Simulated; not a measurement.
# CoO3Bi, PBE +U: a self-consistent calculation at fixed positions

Program: an electronic-structure code (development build), plane waves with its own PAW datasets. The cell is a known structure type with other elements put in, at an estimated volume. It was generated, and needn't be a real material.

## Input

Lengths are in Å, energies in eV and positions fractional. Keys for the starting density, mixing and convergence are left out.

```yaml
crystal:
  lattice:
    - [3.93296036, 0.0, 0.0]
    - [0.0, 3.93296036, 0.0]
    - [0.0, 0.0, 3.93296036]
  atoms:
    - { symbol: Co, position: [0.0, 0.0, 0.0], spin: 4.0 }
    - { symbol: O, position: [0.5, 0.0, 0.0] }
    - { symbol: O, position: [0.0, 0.5, 0.0] }
    - { symbol: O, position: [0.0, 0.0, 0.5] }
    - { symbol: Bi, position: [0.5, 0.5, 0.5] }
kpoints:
  mp_grid: { grid: [5, 5, 5], shift: [0.0, 0.0, 0.0] }
magnetization:
  spin_polarized: true
scf:
  occupations: { method: fermi_dirac }
hamiltonian:
  pseudopotentials: { kind: paw }
  xc: pbe
  hubbard:
    projectors: all-electron-ortho-atomic
    sites: [{ species: Co, l: d, u_eff: 2.87 }]
basis:
  ecutwfc: 420
```

## Result

- Free energy: -19220.3438 eV per cell, -3844.0688 eV per atom (its zero depends on the PAW datasets)
- Energy extrapolated to zero smearing: -19220.3279 eV per cell
- Valence electrons: 50
- k-points at the start of the run: 63 (the crystal's symmetry wasn't imposed)
- Spin: collinear
- Total spin moment of the cell: about 2.0 μB

Electrons near each atom are the smooth valence density's integral over a sphere (radii in Å: Co 1.39, O 0.95, Bi 1.40). The spheres may overlap, only waves up to 11 Å⁻¹ are summed, and the values aren't ionic charges. The spin moments are the program's own, from other spheres that don't overlap.

| Atom | Electrons | Spin moment, μB |
|---|---|---|
| Co 1 | 17.24 | 1.94 |
| O 2 | 5.60 | -0.03 |
| O 3 | 5.60 | -0.03 |
| O 4 | 5.60 | -0.03 |
| Bi 5 | 12.32 | 0.01 |

Eigenvalues of the Hubbard occupation matrices (spin up; spin down):

- Co 1 3d: 0.81 0.81 1.00 1.00 1.00; 0.12 0.23 0.23 0.99 0.99

Long-wave Fourier components of the smooth valence density, as the integral over the cell of the density times exp(-iG·r), in electrons:

| h k l | d, Å | Re | Im |
|---|---|---|---|
| 0 0 1 | 3.933 | 9.17 | 0.00 |
| 0 1 0 | 3.933 | 9.17 | 0.00 |
| 1 0 0 | 3.933 | 9.17 | 0.00 |
| 0 1 1 | 2.781 | 14.9 | 0.00 |
| 0 1 -1 | 2.781 | 14.8 | 0.00 |
| 1 0 1 | 2.781 | 14.9 | 0.00 |
| 1 0 -1 | 2.781 | 14.8 | 0.00 |
| 1 1 0 | 2.781 | 14.9 | 0.00 |
| 1 -1 0 | 2.781 | 14.8 | 0.00 |
| 1 1 1 | 2.271 | -5.50 | 0.00 |
| 1 1 -1 | 2.271 | -5.54 | 0.00 |
| 1 -1 1 | 2.271 | -5.54 | 0.00 |
| 1 -1 -1 | 2.271 | -5.54 | 0.00 |
| 0 0 2 | 1.966 | 22.4 | 0.00 |

This state isn't known to be the ground state.
